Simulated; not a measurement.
# Dy2H4, r2SCAN with spin-orbit coupling: a self-consistent calculation at fixed positions

Program: an electronic-structure code (development build), plane waves with its own PAW datasets. The cell is a known structure type with other elements put in, at an estimated volume. It was generated, and needn't be a real material.

## Input

Lengths are in Å, energies in eV and positions fractional. Keys for the starting density, mixing and convergence are left out.

```yaml
crystal:
  lattice:
    - [2.595998, 2.595998, 5.191996]
    - [-2.595998, 2.595998, 0.0]
    - [2.595998, 2.595998, 0.0]
  atoms:
    - { symbol: Dy, position: [0.0, 0.0, 0.0], spin: 5, spin_axis: [0.40825, 0.40825, 0.8165] }
    - { symbol: Dy, position: [0.5, 0.5, 0.0], spin: 5, spin_axis: [0.40825, 0.40825, 0.8165] }
    - { symbol: H, position: [0.25, 0.0, 0.25] }
    - { symbol: H, position: [0.75, 0.5, 0.25] }
    - { symbol: H, position: [0.25, 0.5, 0.75] }
    - { symbol: H, position: [0.75, 0.0, 0.75] }
kpoints:
  mp_grid: { grid: [4, 5, 6], shift: [0.5, 0.5, 0.5] }
magnetization:
  noncollinear: true
  spin_orbit: true
scf:
  occupations: { method: fermi_dirac }
hamiltonian:
  pseudopotentials: { kind: paw_fr }
  xc: r2scan
basis:
  ecutwfc: 500
```

## Result

- Free energy: -21264.0907 eV per cell, -3544.0151 eV per atom (its zero depends on the PAW datasets)
- Energy extrapolated to zero smearing: -21264.0247 eV per cell
- Valence electrons: 44
- k-points at the start of the run: 36
- Spin: spinor wavefunctions
- Total spin moment of the cell: about (4.0, 4.0, 8.0) μB

Electrons near each atom are the smooth valence density's integral over a sphere (radii in Å: Dy 1.40, H 0.66). The spheres may overlap, only waves up to 11 Å⁻¹ are summed, and the values aren't ionic charges. The spin moments are the program's own, under a smooth weight round each atom that overlaps its neighbours', so an atom can show some of a neighbour's spin and they needn't add up to the total.

| Atom | Electrons | Spin moment (x, y, z), μB |
|---|---|---|
| Dy 1 | 17.77 | 1.89, 1.89, 3.79 |
| Dy 2 | 17.77 | 1.89, 1.89, 3.79 |
| H 3 | 0.71 | 0.08, 0.08, 0.15 |
| H 4 | 0.71 | 0.08, 0.08, 0.15 |
| H 5 | 0.71 | 0.08, 0.08, 0.15 |
| H 6 | 0.71 | 0.08, 0.08, 0.15 |

Long-wave Fourier components of the smooth valence density, as its integral over the cell times exp(-iG·r), in electrons:

| h k l | d, Å | Re | Im |
|---|---|---|---|
| 0 0 1 | 2.998 | 25.0 | 0.00 |
| 1 1 0 | 2.998 | 25.1 | 0.00 |
| 1 -1 0 | 2.998 | 25.1 | 0.00 |
| 2 0 1 | 2.998 | 25.1 | 0.00 |
| 1 1 1 | 2.596 | 19.7 | 0.00 |
| 1 -1 1 | 2.596 | 19.7 | 0.00 |
| 2 0 0 | 2.596 | 19.7 | 0.00 |
| 0 2 0 | 1.836 | 17.1 | 0.00 |
| 1 1 -1 | 1.836 | 17.1 | 0.00 |
| 1 -1 -1 | 1.836 | 17.1 | 0.00 |
| 2 0 2 | 1.836 | 17.1 | 0.00 |
| 3 1 1 | 1.836 | 17.2 | 0.00 |
| 3 -1 1 | 1.836 | 17.2 | 0.00 |
| 0 2 1 | 1.565 | 11.8 | 0.00 |

A later search on this cell and these settings reached a state 2.4 meV per atom lower, so the state above isn't the ground state. An open f shell has many self-consistent states, and a run often ends in a higher one.
